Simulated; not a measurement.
# Cd4Tl2Ag2, PBE: a self-consistent calculation at fixed positions

Program: an electronic-structure code (development build), plane waves with its own PAW datasets. The cell is a known structure type with other elements put in, then strained and with its atoms displaced. It was generated, and needn't be a real material.

## Input

Lengths are in Å, energies in eV and positions fractional. Keys for the starting density, mixing and convergence are left out.

```yaml
crystal:
  lattice:
    - [-3.750223, 3.76307, 3.381085]
    - [3.92727, -3.767314, 3.578468]
    - [3.701415, 3.718505, -3.385704]
  atoms:
    - { symbol: Cd, position: [0.692884, 0.149889, 0.886288] }
    - { symbol: Cd, position: [0.134977, 0.334051, 0.484844] }
    - { symbol: Cd, position: [0.292752, 0.815774, 0.118849] }
    - { symbol: Cd, position: [0.813871, 0.669251, 0.480077] }
    - { symbol: Tl, position: [0.249506, 0.260876, 0.018495] }
    - { symbol: Tl, position: [0.773297, 0.795098, 0.983877] }
    - { symbol: Ag, position: [0.227831, 0.77145, 0.48678] }
    - { symbol: Ag, position: [0.707027, 0.242433, 0.457251] }
kpoints:
  mp_grid: { grid: [4, 4, 4], shift: [0.5, 0.0, 0.5] }
magnetization:
  spin_polarized: false
scf:
  occupations: { method: fermi_dirac }
  lower_state_search: "off"
hamiltonian:
  pseudopotentials: { kind: paw }
  xc: pbe
basis:
  ecutwfc: 420
```

## Result

- Free energy: -71084.2594 eV per cell, -8885.5324 eV per atom (its zero depends on the PAW datasets)
- Energy extrapolated to zero smearing: -71084.2167 eV per cell
- Valence electrons: 144
- k-points at the start of the run: 32
- Spin: not polarised

Electrons near each atom are the smooth valence density's integral over a sphere (radii in Å: Cd 1.40, Tl 1.40, Ag 1.40). The spheres may overlap, only waves up to 11 Å⁻¹ are summed, and the values aren't ionic charges.

| Atom | Electrons |
|---|---|
| Cd 1 | 18.73 |
| Cd 2 | 18.79 |
| Cd 3 | 18.80 |
| Cd 4 | 18.87 |
| Tl 5 | 11.27 |
| Tl 6 | 11.31 |
| Ag 7 | 18.24 |
| Ag 8 | 18.21 |

Long-wave Fourier components of the smooth valence density, as its integral over the cell times exp(-iG·r), in electrons:

| h k l | d, Å | Re | Im |
|---|---|---|---|
| 1 -1 0 | 5.373 | -29.2 | -1.04 |
| 0 0 1 | 5.305 | -20.4 | -10.1 |
| 0 1 0 | 5.271 | 5.17 | 1.51 |
| 0 1 -1 | 5.095 | 13.6 | -3.61 |
| 1 0 0 | 5.091 | 6.88 | 1.91 |
| 1 0 -1 | 5.011 | -2.02 | -0.35 |
| 1 -1 -1 | 3.810 | 13.7 | 3.98 |
| 1 -1 1 | 3.741 | 2.42 | 11.5 |
| 1 1 -1 | 3.476 | 15.5 | 10.1 |
| 1 -2 0 | 3.121 | -46.2 | -2.13 |
| 0 1 1 | 3.093 | 35.1 | 3.16 |
| 1 -2 1 | 3.064 | 30.0 | 9.06 |
| 1 0 1 | 3.037 | -33.8 | -2.93 |
| 2 -1 -1 | 3.010 | -38.5 | -5.41 |

This state isn't known to be the ground state.
